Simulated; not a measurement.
# Cs2TeBr6, r2SCAN: a self-consistent calculation at fixed positions

Program: an electronic-structure code (development build), plane waves with its own PAW datasets. The cell is strained, with displaced atoms. It was generated, and needn't be a real material.

## Input

Lengths are in Å, energies in eV and positions fractional. Keys for the starting density, mixing and convergence are left out.

```yaml
crystal:
  lattice:
    - [-0.167838, 5.466129, 5.221408]
    - [5.357737, -0.14665, 5.200221]
    - [5.402001, 5.489205, -0.190914]
  atoms:
    - { symbol: Cs, position: [0.237099, 0.258117, 0.255818] }
    - { symbol: Cs, position: [0.756294, 0.744783, 0.747136] }
    - { symbol: Te, position: [0.99581, 0.003881, 0.997814] }
    - { symbol: Br, position: [0.759591, 0.243355, 0.226252] }
    - { symbol: Br, position: [0.249064, 0.74474, 0.237428] }
    - { symbol: Br, position: [0.249157, 0.757038, 0.75695] }
    - { symbol: Br, position: [0.769219, 0.223435, 0.752706] }
    - { symbol: Br, position: [0.230913, 0.24294, 0.759636] }
    - { symbol: Br, position: [0.759145, 0.75679, 0.24506] }
kpoints:
  mp_grid: { grid: [3, 3, 3], shift: [0.0, 0.0, 0.5] }
magnetization:
  spin_polarized: false
scf:
  occupations: { method: fermi_dirac }
  lower_state_search: "off"
hamiltonian:
  pseudopotentials: { kind: paw }
  xc: r2scan
basis:
  ecutwfc: 500
```

## Result

- Free energy: -35134.4425 eV per cell, -3903.8269 eV per atom (its zero depends on the PAW datasets)
- Energy extrapolated to zero smearing: -35134.4425 eV per cell
- Valence electrons: 76
- k-points at the start of the run: 14
- Spin: not polarised

Electrons near each atom are the smooth valence density's integral over a sphere (radii in Å: Cs 1.40, Te 1.40, Br 1.40). The spheres may overlap, only waves up to 11 Å⁻¹ are summed, and the values aren't ionic charges.

| Atom | Electrons |
|---|---|
| Cs 1 | 6.68 |
| Cs 2 | 6.68 |
| Te 3 | 13.99 |
| Br 4 | 6.13 |
| Br 5 | 6.08 |
| Br 6 | 6.11 |
| Br 7 | 6.11 |
| Br 8 | 6.16 |
| Br 9 | 6.14 |

Long-wave Fourier components of the smooth valence density, as the integral over the cell of the density times exp(-iG·r), in electrons:

| h k l | d, Å | Re | Im |
|---|---|---|---|
| 0 0 1 | 6.381 | 15.5 | 0.24 |
| 1 0 0 | 6.341 | 16.6 | 0.28 |
| 0 1 0 | 6.304 | 14.8 | -0.13 |
| 1 1 1 | 6.083 | 16.3 | 0.32 |
| 1 0 1 | 5.548 | 11.5 | 1.13 |
| 0 1 1 | 5.460 | 11.5 | 0.80 |
| 1 1 0 | 5.301 | 11.5 | -0.31 |
| 1 -1 0 | 3.938 | 11.8 | 2.63 |
| 0 1 -1 | 3.895 | 11.7 | -1.57 |
| 1 0 -1 | 3.881 | 11.7 | -0.04 |
| 1 1 2 | 3.847 | 11.8 | -1.20 |
| 2 1 1 | 3.773 | 11.5 | 0.11 |
| 1 2 1 | 3.730 | 11.3 | 0.89 |
| 1 -1 1 | 3.365 | 9.23 | 0.82 |

This state isn't known to be the ground state.
